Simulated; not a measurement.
# B2SrAu2, PBE: a self-consistent calculation at fixed positions

Program: an electronic-structure code (development build), plane waves with its own PAW datasets. The cell is a known structure type with other elements put in, at an estimated volume. It was generated, and needn't be a real material.

## Input

Lengths are in Å, energies in eV and positions fractional. Keys for the starting density, mixing and convergence are left out.

```yaml
crystal:
  lattice:
    - [0.0, 4.198145, 0.0]
    - [4.198145, 0.0, 0.0]
    - [2.099073, 2.099073, -4.809847]
  atoms:
    - { symbol: B, position: [0.375, 0.375, 0.25] }
    - { symbol: B, position: [0.625, 0.625, 0.75] }
    - { symbol: Sr, position: [0.0, 0.0, 0.0] }
    - { symbol: Au, position: [0.75, 0.25, 0.5] }
    - { symbol: Au, position: [0.25, 0.75, 0.5] }
kpoints:
  mp_grid: { grid: [5, 5, 4], shift: [0.0, 0.0, 0.0] }
magnetization:
  spin_polarized: false
scf:
  occupations: { method: tetrahedron }
  lower_state_search: "off"
hamiltonian:
  pseudopotentials: { kind: paw }
  xc: pbe
basis:
  ecutwfc: 420
```

## Result

- Free energy: -30153.2644 eV per cell, -6030.6529 eV per atom (its zero depends on the PAW datasets)
- Valence electrons: 54
- k-points at the start of the run: 33
- Spin: not polarised

Electrons near each atom are the smooth valence density's integral over a sphere (radii in Å: B 1.15, Sr 1.40, Au 1.40). The spheres may overlap, only waves up to 11 Å⁻¹ are summed, and the values aren't ionic charges.

| Atom | Electrons |
|---|---|
| B 1 | 2.41 |
| B 2 | 2.41 |
| Sr 3 | 8.10 |
| Au 4 | 17.96 |
| Au 5 | 17.96 |

Long-wave Fourier components of the smooth valence density, as its integral over the cell times exp(-iG·r), in electrons:

| h k l | d, Å | Re | Im |
|---|---|---|---|
| 0 0 1 | 4.810 | -24.0 | 0.00 |
| 0 1 0 | 3.848 | 3.38 | 0.00 |
| 0 1 1 | 3.848 | 3.38 | 0.00 |
| 1 0 0 | 3.848 | 3.38 | 0.00 |
| 1 0 1 | 3.848 | 3.38 | 0.00 |
| 1 1 1 | 2.969 | -16.0 | 0.00 |
| 1 -1 0 | 2.969 | -16.0 | 0.00 |
| 0 1 2 | 2.548 | 4.94 | 0.00 |
| 0 1 -1 | 2.548 | 4.94 | 0.00 |
| 1 0 2 | 2.548 | 4.94 | 0.00 |
| 1 0 -1 | 2.548 | 4.94 | 0.00 |
| 1 1 0 | 2.526 | 23.3 | 0.00 |
| 1 1 2 | 2.526 | 23.3 | 0.00 |
| 1 -1 1 | 2.526 | 23.3 | 0.00 |

This state isn't known to be the ground state.
